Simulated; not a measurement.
# Ir9Pr3B6, PBE: a self-consistent calculation at fixed positions

Program: an electronic-structure code (development build), plane waves with its own PAW datasets. The cell is a slab in vacuum. It was generated, and needn't be a real material.

## Input

Lengths are in Å, energies in eV and positions fractional. Keys for the starting density, mixing and convergence are left out.

```yaml
crystal:
  lattice:
    - [5.506288, 0.0, 0.0]
    - [0.009448, 3.121149, 0.0]
    - [0.0, 0.0, 22.05469]
  atoms:
    - { symbol: Ir, position: [0.841841, 0.548352, 0.147931] }
    - { symbol: Ir, position: [0.307392, 0.555457, 0.374724] }
    - { symbol: Ir, position: [0.8025, 0.683961, 0.589389] }
    - { symbol: Ir, position: [0.364053, 0.55443, 0.156249] }
    - { symbol: Ir, position: [0.766089, 0.572601, 0.368931] }
    - { symbol: Ir, position: [0.265669, 0.636772, 0.591696] }
    - { symbol: Ir, position: [0.613791, 0.547443, 0.037727] }
    - { symbol: Ir, position: [0.084063, 0.570307, 0.257092] }
    - { symbol: Ir, position: [0.551146, 0.596453, 0.490037] }
    - { symbol: Pr, position: [0.115302, 0.975702, 0.036237] }
    - { symbol: Pr, position: [0.54793, 0.980051, 0.247608] }
    - { symbol: Pr, position: [0.040041, 0.081065, 0.466484] }
    - { symbol: B, position: [0.573958, 0.136013, 0.107124] }
    - { symbol: B, position: [0.051882, 0.147671, 0.328925] }
    - { symbol: B, position: [0.52201, 0.104446, 0.558404] }
    - { symbol: B, position: [0.051727, 0.014967, 0.188719] }
    - { symbol: B, position: [0.578777, 0.126217, 0.401611] }
    - { symbol: B, position: [0.990873, 0.161984, 0.621312] }
kpoints:
  mp_grid: { grid: [3, 6, 1], shift: [0.5, 0.5, 0.0] }
magnetization:
  spin_polarized: false
scf:
  occupations: { method: fermi_dirac }
  lower_state_search: "off"
hamiltonian:
  pseudopotentials: { kind: paw }
  xc: pbe
basis:
  ecutwfc: 420
```

## Result

- Free energy: -129158.8191 eV per cell, -7175.4899 eV per atom (its zero depends on the PAW datasets)
- Energy extrapolated to zero smearing: -129158.1557 eV per cell
- Valence electrons: 210
- k-points at the start of the run: 9
- Spin: not polarised

Electrons near each atom are the smooth valence density's integral over a sphere (radii in Å: Ir 1.40, Pr 1.40, B 1.15). The spheres may overlap, only waves up to 11 Å⁻¹ are summed, and the values aren't ionic charges.

| Atom | Electrons |
|---|---|
| Ir 1 | 16.33 |
| Ir 2 | 16.27 |
| Ir 3 | 16.43 |
| Ir 4 | 16.35 |
| Ir 5 | 16.48 |
| Ir 6 | 16.08 |
| Ir 7 | 15.98 |
| Ir 8 | 16.36 |
| Ir 9 | 16.16 |
| Pr 10 | 10.49 |
| Pr 11 | 10.71 |
| Pr 12 | 10.55 |
| B 13 | 3.26 |
| B 14 | 3.00 |
| B 15 | 3.15 |
| B 16 | 3.21 |
| B 17 | 3.46 |
| B 18 | 3.12 |

Long-wave Fourier components of the smooth valence density, as the integral over the cell of the density times exp(-iG·r), in electrons:

| h k l | d, Å | Re | Im |
|---|---|---|---|
| 0 0 1 | 22.055 | -38.6 | -79.5 |
| 0 0 2 | 11.027 | 25.9 | -36.8 |
| 0 0 3 | 7.352 | -4.30 | 2.25 |
| 0 0 4 | 5.514 | -17.4 | -18.6 |
| 1 0 0 | 5.506 | -6.48 | 3.33 |
| 1 0 1 | 5.342 | -2.28 | 3.97 |
| 1 0 -1 | 5.342 | 1.60 | 0.51 |
| 1 0 2 | 4.926 | -10.8 | 10.1 |
| 1 0 -2 | 4.926 | -16.4 | 11.0 |
| 0 0 5 | 4.411 | 35.7 | 4.50 |
| 1 0 3 | 4.407 | 16.4 | 10.5 |
| 1 0 -3 | 4.407 | -2.01 | -12.6 |
| 1 0 4 | 3.896 | 0.87 | -2.56 |
| 1 0 -4 | 3.896 | -7.93 | -3.01 |

This state isn't known to be the ground state. Spin polarisation was switched off, and a magnetic state may lie much lower.
